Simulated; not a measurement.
# Bi2Ag2Cs4, PBE with spin-orbit coupling: a self-consistent calculation at fixed positions

Program: an electronic-structure code (development build), plane waves with its own PAW datasets. The cell is a known structure type with other elements put in, at an estimated volume. It was generated, and needn't be a real material.

## Input

Lengths are in Å, energies in eV and positions fractional. Keys for the starting density, mixing and convergence are left out.

```yaml
crystal:
  lattice:
    - [5.522186, 4.382189, 0.0]
    - [5.522186, -4.382189, 0.0]
    - [0.0, 0.0, -6.620348]
  atoms:
    - { symbol: Bi, position: [0.2302, 0.7698, 0.75] }
    - { symbol: Bi, position: [0.7698, 0.2302, 0.25] }
    - { symbol: Ag, position: [0.496, 0.496, 0.0] }
    - { symbol: Ag, position: [0.504, 0.504, 0.5] }
    - { symbol: Cs, position: [0.678, 0.976, 0.737] }
    - { symbol: Cs, position: [0.322, 0.024, 0.237] }
    - { symbol: Cs, position: [0.976, 0.678, 0.263] }
    - { symbol: Cs, position: [0.024, 0.322, 0.763] }
kpoints:
  mp_grid: { grid: [3, 3, 3], shift: [0.5, 0.5, 0.5] }
magnetization:
  noncollinear: true
  spin_orbit: true
scf:
  occupations: { method: cold, width: 0.0292 }
hamiltonian:
  pseudopotentials: { kind: paw_fr }
  xc: pbe
basis:
  ecutwfc: 420
```

## Result

- Free energy: -62764.9665 eV per cell, -7845.6208 eV per atom (its zero depends on the PAW datasets)
- Energy extrapolated to zero smearing: -62764.9665 eV per cell
- Valence electrons: 104
- k-points at the start of the run: 8
- Spin: spinor wavefunctions, with every site's spin moment under 0.01 μB

Electrons near each atom are the smooth valence density's integral over a sphere (radii in Å: Bi 1.40, Ag 1.40, Cs 1.40). The spheres may overlap, only waves up to 11 Å⁻¹ are summed, and the values aren't ionic charges.

| Atom | Electrons |
|---|---|
| Bi 1 | 12.98 |
| Bi 2 | 12.98 |
| Ag 3 | 17.96 |
| Ag 4 | 17.96 |
| Cs 5 | 6.70 |
| Cs 6 | 6.70 |
| Cs 7 | 6.70 |
| Cs 8 | 6.70 |

Long-wave Fourier components of the smooth valence density, as its integral over the cell times exp(-iG·r), in electrons:

| h k l | d, Å | Re | Im |
|---|---|---|---|
| 0 1 0 | 6.865 | -23.9 | 0.00 |
| 1 0 0 | 6.865 | -23.9 | 0.00 |
| 1 1 0 | 5.522 | 44.0 | 0.00 |
| 0 1 1 | 4.766 | -14.6 | -1.76 |
| 0 1 -1 | 4.766 | 14.6 | -1.76 |
| 1 0 1 | 4.766 | 14.6 | -1.76 |
| 1 0 -1 | 4.766 | -14.6 | -1.76 |
| 1 -1 0 | 4.382 | 3.47 | 0.00 |
| 1 1 1 | 4.241 | 0.00 | 0.20 |
| 1 1 -1 | 4.241 | 0.00 | 0.20 |
| 1 -1 1 | 3.654 | -11.1 | 0.00 |
| 1 -1 -1 | 3.654 | 11.1 | 0.00 |
| 0 2 0 | 3.433 | 12.6 | 0.00 |
| 2 0 0 | 3.433 | 12.6 | 0.00 |

This state isn't known to be the ground state.
